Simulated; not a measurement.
# Pt4Y2Si4, r2SCANh: a self-consistent calculation at fixed positions

Program: an electronic-structure code (development build), plane waves with its own PAW datasets. The cell is a known structure type with other elements put in, at an estimated volume. It was generated, and needn't be a real material.

## Input

Lengths are in Å, energies in eV and positions fractional. Keys for the starting density, mixing and convergence are left out.

```yaml
crystal:
  lattice:
    - [4.167378, 0.0, 0.0]
    - [0.0, 4.167378, 0.0]
    - [0.0, 0.0, 9.94767]
  atoms:
    - { symbol: Pt, position: [0.75, 0.25, 0.0] }
    - { symbol: Pt, position: [0.25, 0.75, 0.0] }
    - { symbol: Pt, position: [0.25, 0.25, 0.626] }
    - { symbol: Pt, position: [0.75, 0.75, 0.374] }
    - { symbol: "Y", position: [0.25, 0.25, 0.252] }
    - { symbol: "Y", position: [0.75, 0.75, 0.748] }
    - { symbol: Si, position: [0.75, 0.25, 0.5] }
    - { symbol: Si, position: [0.25, 0.75, 0.5] }
    - { symbol: Si, position: [0.25, 0.25, 0.867] }
    - { symbol: Si, position: [0.75, 0.75, 0.133] }
kpoints:
  mp_grid: { grid: [3, 3, 1], shift: [0, 0, 0] }
magnetization:
  spin_polarized: false
scf:
  occupations: { method: fermi_dirac, width: 0.0221 }
hamiltonian:
  pseudopotentials: { kind: paw }
  xc: r2scanh
basis:
  ecutwfc: 500
```

## Result

The hybrid ran on the mesh above. Its free energy and density were then corrected to a 4×4×2 mesh, by adding the change that an r2SCAN run showed between the two meshes.

- Free energy: -60428.6794 eV per cell, -6042.8679 eV per atom (its zero depends on the PAW datasets)
- Valence electrons: 110
- k-points at the start of the run: 3
- Spin: not polarised

Electrons near each atom are the smooth valence density's integral over a sphere (radii in Å: Pt 1.40, Y 1.40, Si 1.40). The spheres may overlap, only waves up to 11 Å⁻¹ are summed, and the values aren't ionic charges.

| Atom | Electrons |
|---|---|
| Pt 1 | 17.26 |
| Pt 2 | 17.26 |
| Pt 3 | 17.45 |
| Pt 4 | 17.45 |
| Y 5 | 8.78 |
| Y 6 | 8.78 |
| Si 7 | 3.75 |
| Si 8 | 3.75 |
| Si 9 | 3.82 |
| Si 10 | 3.82 |

Long-wave Fourier components of the smooth valence density, as its integral over the cell times exp(-iG·r), in electrons:

| h k l | d, Å | Re | Im |
|---|---|---|---|
| 0 0 1 | 9.948 | 7.61 | 0.00 |
| 0 0 2 | 4.974 | 17.7 | 0.00 |
| 0 1 1 | 3.844 | 8.16 | 0.00 |
| 0 1 -1 | 3.844 | -8.16 | 0.00 |
| 1 0 1 | 3.844 | 8.16 | 0.00 |
| 1 0 -1 | 3.844 | -8.16 | 0.00 |
| 0 0 3 | 3.316 | 36.3 | 0.00 |
| 0 1 2 | 3.194 | -20.3 | 0.00 |
| 0 1 -2 | 3.194 | 20.3 | 0.00 |
| 1 0 2 | 3.194 | -20.3 | 0.00 |
| 1 0 -2 | 3.194 | 20.3 | 0.00 |
| 1 1 0 | 2.947 | -9.97 | 0.00 |
| 1 -1 0 | 2.947 | 9.97 | 0.00 |
| 1 1 1 | 2.825 | 32.2 | 0.00 |

This state isn't known to be the ground state.
